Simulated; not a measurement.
# PGeSe3, PBE: a self-consistent calculation at fixed positions

Program: an electronic-structure code (development build), plane waves with its own PAW datasets. The cell is a known structure type with other elements put in, then strained and with its atoms displaced. It was generated, and needn't be a real material.

## Input

Lengths are in Å, energies in eV and positions fractional. Keys for the starting density, mixing and convergence are left out.

```yaml
crystal:
  lattice:
    - [4.96304, -0.00203, -0.0019]
    - [-0.00203, 4.961339, 0.003171]
    - [-0.0019, 0.003171, 4.967313]
  atoms:
    - { symbol: P, position: [0.488979, 0.480801, 0.464589] }
    - { symbol: Ge, position: [0.049097, 0.984274, 0.994135] }
    - { symbol: Se, position: [0.997752, 0.479069, 0.561969] }
    - { symbol: Se, position: [0.48242, 0.997098, 0.513675] }
    - { symbol: Se, position: [0.510372, 0.511167, 0.024961] }
kpoints:
  mp_grid: { grid: [4, 4, 4], shift: [0.5, 0.5, 0.0] }
magnetization:
  spin_polarized: false
scf:
  occupations: { method: fermi_dirac, width: 0.0775 }
  lower_state_search: "off"
hamiltonian:
  pseudopotentials: { kind: paw }
  xc: pbe
basis:
  ecutwfc: 420
```

## Result

- Free energy: -21456.3447 eV per cell, -4291.2689 eV per atom (its zero depends on the PAW datasets)
- Energy extrapolated to zero smearing: -21456.3234 eV per cell
- Valence electrons: 67
- k-points at the start of the run: 32
- Spin: not polarised

Electrons near each atom are the smooth valence density's integral over a sphere (radii in Å: P 1.39, Ge 1.40, Se 1.40). The spheres may overlap, only waves up to 11 Å⁻¹ are summed, and the values aren't ionic charges.

| Atom | Electrons |
|---|---|
| P 1 | 4.71 |
| Ge 2 | 12.17 |
| Se 3 | 14.85 |
| Se 4 | 14.88 |
| Se 5 | 15.01 |

Long-wave Fourier components of the smooth valence density, as its integral over the cell times exp(-iG·r), in electrons:

| h k l | d, Å | Re | Im |
|---|---|---|---|
| 0 0 1 | 4.967 | -4.26 | 3.93 |
| 1 0 0 | 4.963 | -5.68 | -4.23 |
| 0 1 0 | 4.961 | -5.12 | 0.18 |
| 0 1 1 | 3.513 | 0.30 | 2.63 |
| 1 0 -1 | 3.512 | 0.71 | -7.29 |
| 1 -1 0 | 3.510 | -0.11 | -3.84 |
| 1 0 1 | 3.510 | 1.22 | 5.18 |
| 0 1 -1 | 3.508 | -0.93 | 4.02 |
| 1 1 0 | 3.507 | 0.44 | -6.57 |
| 1 -1 -1 | 2.869 | 37.7 | 2.85 |
| 1 1 1 | 2.866 | 38.4 | -7.33 |
| 1 -1 1 | 2.865 | 37.2 | -10.2 |
| 1 1 -1 | 2.865 | 37.2 | 5.63 |
| 0 0 2 | 2.484 | 34.4 | -10.1 |

This state isn't known to be the ground state.
